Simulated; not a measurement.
# F6NaFeCs2, PBE: a self-consistent calculation at fixed positions

Program: an electronic-structure code (development build), plane waves with its own PAW datasets. The cell is a known structure type with other elements put in, then strained and with its atoms displaced. It was generated, and needn't be a real material.

## Input

Lengths are in Å, energies in eV and positions fractional. Keys for the starting density, mixing and convergence are left out.

```yaml
crystal:
  lattice:
    - [-0.047831, 4.326301, 4.603999]
    - [4.379616, -0.018247, 4.574415]
    - [4.254508, 4.171609, 0.106861]
  atoms:
    - { symbol: F, position: [0.77634, 0.219463, 0.219699] }
    - { symbol: F, position: [0.22198, 0.786599, 0.20647] }
    - { symbol: F, position: [0.214835, 0.786649, 0.790681] }
    - { symbol: F, position: [0.782109, 0.215514, 0.787032] }
    - { symbol: F, position: [0.210416, 0.209212, 0.78858] }
    - { symbol: F, position: [0.777034, 0.791704, 0.21401] }
    - { symbol: Na, position: [0.520503, 0.502354, 0.481109] }
    - { symbol: Fe, position: [0.010051, 0.985411, 0.996412] }
    - { symbol: Cs, position: [0.254812, 0.255225, 0.239293] }
    - { symbol: Cs, position: [0.731056, 0.755091, 0.750638] }
kpoints:
  mp_grid: { grid: [4, 4, 4], shift: [0.5, 0.5, 0.0] }
magnetization:
  spin_polarized: false
scf:
  occupations: { method: fermi_dirac }
  lower_state_search: "off"
hamiltonian:
  pseudopotentials: { kind: paw }
  xc: pbe
basis:
  ecutwfc: 420
```

## Result

- Free energy: -22166.3866 eV per cell, -2216.6387 eV per atom (its zero depends on the PAW datasets)
- Energy extrapolated to zero smearing: -22166.2533 eV per cell
- Valence electrons: 85
- k-points at the start of the run: 32
- Spin: not polarised

Electrons near each atom are the smooth valence density's integral over a sphere (radii in Å: F 0.96, Na 1.40, Fe 1.40, Cs 1.40). The spheres may overlap, only waves up to 11 Å⁻¹ are summed, and the values aren't ionic charges.

| Atom | Electrons |
|---|---|
| F 1 | 6.69 |
| F 2 | 6.74 |
| F 3 | 6.75 |
| F 4 | 6.71 |
| F 5 | 6.69 |
| F 6 | 6.70 |
| Na 7 | 8.20 |
| Fe 8 | 17.07 |
| Cs 9 | 6.72 |
| Cs 10 | 6.72 |

Long-wave Fourier components of the smooth valence density, as the integral over the cell of the density times exp(-iG·r), in electrons:

| h k l | d, Å | Re | Im |
|---|---|---|---|
| 1 0 0 | 5.143 | 12.9 | 0.31 |
| 0 1 0 | 5.095 | 14.9 | 1.21 |
| 1 1 1 | 5.059 | 15.4 | 0.89 |
| 0 0 1 | 4.900 | 15.5 | -0.68 |
| 1 1 0 | 4.534 | 24.2 | -1.39 |
| 0 1 1 | 4.338 | 24.0 | 2.92 |
| 1 0 1 | 4.254 | 24.2 | -1.12 |
| 1 2 1 | 3.163 | 16.0 | 1.57 |
| 2 1 1 | 3.152 | 15.4 | -1.14 |
| 1 0 -1 | 3.106 | 15.1 | -4.04 |
| 1 -1 0 | 3.101 | 14.9 | -2.00 |
| 0 1 -1 | 3.054 | 15.6 | -0.14 |
| 1 1 2 | 2.977 | 15.0 | 2.47 |
| 2 2 1 | 2.734 | 1.59 | 1.37 |

This state isn't known to be the ground state. Spin polarisation was switched off, and a magnetic state may lie much lower.
